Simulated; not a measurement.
# Co2ScB4, PBE0: a self-consistent calculation at fixed positions

Program: an electronic-structure code (development build), plane waves with its own PAW datasets. The cell is a known structure type with other elements put in, at an estimated volume. It was generated, and needn't be a real material.

## Input

Lengths are in Å, energies in eV and positions fractional. Keys for the starting density, mixing and convergence are left out.

```yaml
crystal:
  lattice:
    - [0.0, 0.0, 3.10104]
    - [3.163718, 0.0, 0.0]
    - [1.581859, 6.457931, -1.55052]
  atoms:
    - { symbol: Co, position: [0.18, 0.82, 0.36] }
    - { symbol: Co, position: [0.82, 0.18, 0.64] }
    - { symbol: Sc, position: [0.5, 0.0, 0.0] }
    - { symbol: B, position: [0.375, 0.625, 0.75] }
    - { symbol: B, position: [0.625, 0.375, 0.25] }
    - { symbol: B, position: [0.944, 0.556, 0.888] }
    - { symbol: B, position: [0.056, 0.444, 0.112] }
kpoints:
  mp_grid: { grid: [4, 4, 2], shift: [0, 0, 0] }
magnetization:
  spin_polarized: false
scf:
  occupations: { method: fermi_dirac }
hamiltonian:
  pseudopotentials: { kind: paw }
  xc: pbe0
basis:
  ecutwfc: 420
```

## Result

The hybrid ran on the mesh above. Its free energy and density were then corrected to a 6×6×3 mesh, by adding the change that a PBE run showed between the two meshes.

- Free energy: -13007.8481 eV per cell, -1858.2640 eV per atom (its zero depends on the PAW datasets)
- Valence electrons: 57
- k-points at the start of the run: 20
- Spin: not polarised

Electrons near each atom are the smooth valence density's integral over a sphere (radii in Å: Co 1.39, Sc 1.40, B 1.15). The spheres may overlap, only waves up to 11 Å⁻¹ are summed, and the values aren't ionic charges.

| Atom | Electrons |
|---|---|
| Co 1 | 16.77 |
| Co 2 | 16.77 |
| Sc 3 | 10.63 |
| B 4 | 3.08 |
| B 5 | 3.08 |
| B 6 | 3.81 |
| B 7 | 3.81 |

Long-wave Fourier components of the smooth valence density, as its integral over the cell times exp(-iG·r), in electrons:

| h k l | d, Å | Re | Im |
|---|---|---|---|
| 0 0 1 | 6.458 | -6.67 | 0.00 |
| 0 0 2 | 3.229 | -0.63 | 0.00 |
| 0 1 0 | 3.073 | 12.6 | 0.00 |
| 0 1 1 | 3.073 | 12.6 | 0.00 |
| 1 0 0 | 3.015 | 5.15 | 0.00 |
| 1 0 -1 | 3.015 | 5.15 | 0.00 |
| 0 1 2 | 2.549 | -16.7 | 0.00 |
| 0 1 -1 | 2.549 | -16.7 | 0.00 |
| 1 0 1 | 2.516 | -25.0 | 0.00 |
| 1 0 -2 | 2.516 | -25.0 | 0.00 |
| 1 1 0 | 2.215 | 15.9 | 0.00 |
| 1 -1 -1 | 2.215 | 15.9 | 0.00 |
| 0 0 3 | 2.153 | 21.6 | 0.00 |
| 1 1 1 | 2.095 | -17.9 | 0.00 |

This state isn't known to be the ground state.
